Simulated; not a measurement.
# Bi2Fe2O6, r2SCAN +U: a self-consistent calculation at fixed positions

Program: an electronic-structure code (development build), plane waves with its own PAW datasets. The cell is a slab in vacuum. It was generated, and needn't be a real material.

## Input

Lengths are in Å, energies in eV and positions fractional. Keys for the starting density, mixing and convergence are left out.

```yaml
crystal:
  lattice:
    - [5.883887, 0.0, 0.0]
    - [-2.848259, 5.01361, 0.0]
    - [0.0, 0.0, 14.93925]
  atoms:
    - { symbol: Bi, position: [0.854573, 0.11938, 0.121284], spin: 0.0 }
    - { symbol: Bi, position: [0.23984, 0.817107, 0.281692], spin: 0.0 }
    - { symbol: Fe, position: [0.505124, 0.406548, 0.187193], spin: 4.0 }
    - { symbol: Fe, position: [0.129941, 0.754665, 0.033203], spin: 4.0 }
    - { symbol: O, position: [0.571538, 0.725633, 0.292639], spin: 0.0 }
    - { symbol: O, position: [0.60827, 0.228052, 0.250556], spin: 0.0 }
    - { symbol: O, position: [0.760059, 0.612821, 0.107417], spin: 0.0 }
    - { symbol: O, position: [0.21533, 0.571037, 0.123425], spin: 0.0 }
    - { symbol: O, position: [0.245366, 0.095994, 0.086855], spin: 0.0 }
    - { symbol: O, position: [0.103537, 0.178696, 0.26951], spin: 0.0 }
kpoints:
  mp_grid: { grid: [4, 4, 1], shift: [0.5, 0.0, 0.0] }
magnetization:
  spin_polarized: true
scf:
  occupations: { method: fermi_dirac }
hamiltonian:
  pseudopotentials: { kind: paw }
  xc: r2scan
  hubbard:
    projectors: all-electron-ortho-atomic
    sites: [{ species: Fe, l: d, u_eff: 1.86 }]
basis:
  ecutwfc: 500
```

## Result

- Free energy: -37193.4904 eV per cell, -3719.3490 eV per atom (its zero depends on the PAW datasets)
- Energy extrapolated to zero smearing: -37193.4561 eV per cell
- Valence electrons: 98
- k-points at the start of the run: 8
- Spin: collinear
- Total spin moment of the cell: about 0.0 μB

Electrons near each atom are the smooth valence density's integral over a sphere (radii in Å: Bi 1.40, Fe 1.40, O 0.95). The spheres may overlap, only waves up to 11 Å⁻¹ are summed, and the values aren't ionic charges. The spin moments are the program's own, from other spheres that don't overlap.

| Atom | Electrons | Spin moment, μB |
|---|---|---|
| Bi 1 | 12.40 | 0.01 |
| Bi 2 | 12.43 | 0.01 |
| Fe 3 | 15.98 | 3.44 |
| Fe 4 | 15.38 | -3.18 |
| O 5 | 5.43 | -0.30 |
| O 6 | 5.68 | 0.13 |
| O 7 | 5.62 | 0.15 |
| O 8 | 5.58 | -0.04 |
| O 9 | 5.60 | -0.03 |
| O 10 | 5.39 | -0.42 |

Long-wave Fourier components of the smooth valence density, as its integral over the cell times exp(-iG·r), in electrons:

| h k l | d, Å | Re | Im |
|---|---|---|---|
| 0 0 1 | 14.939 | 40.6 | -70.7 |
| 0 0 2 | 7.470 | -20.7 | -36.9 |
| 1 0 0 | 5.116 | 0.14 | -14.7 |
| 1 -1 0 | 5.033 | -2.13 | -12.8 |
| 0 1 0 | 5.014 | -0.49 | 6.53 |
| 0 0 3 | 4.980 | -3.00 | -2.39 |
| 1 0 1 | 4.840 | 3.55 | 3.04 |
| 1 0 -1 | 4.840 | 17.6 | -14.3 |
| 1 -1 1 | 4.770 | -7.95 | -12.3 |
| 1 -1 -1 | 4.770 | 3.12 | -6.01 |
| 0 1 1 | 4.753 | -4.20 | 5.70 |
| 0 1 -1 | 4.753 | 0.22 | 2.26 |
| 1 0 2 | 4.221 | 24.4 | -6.35 |
| 1 0 -2 | 4.221 | 17.8 | 0.77 |

This state isn't known to be the ground state.
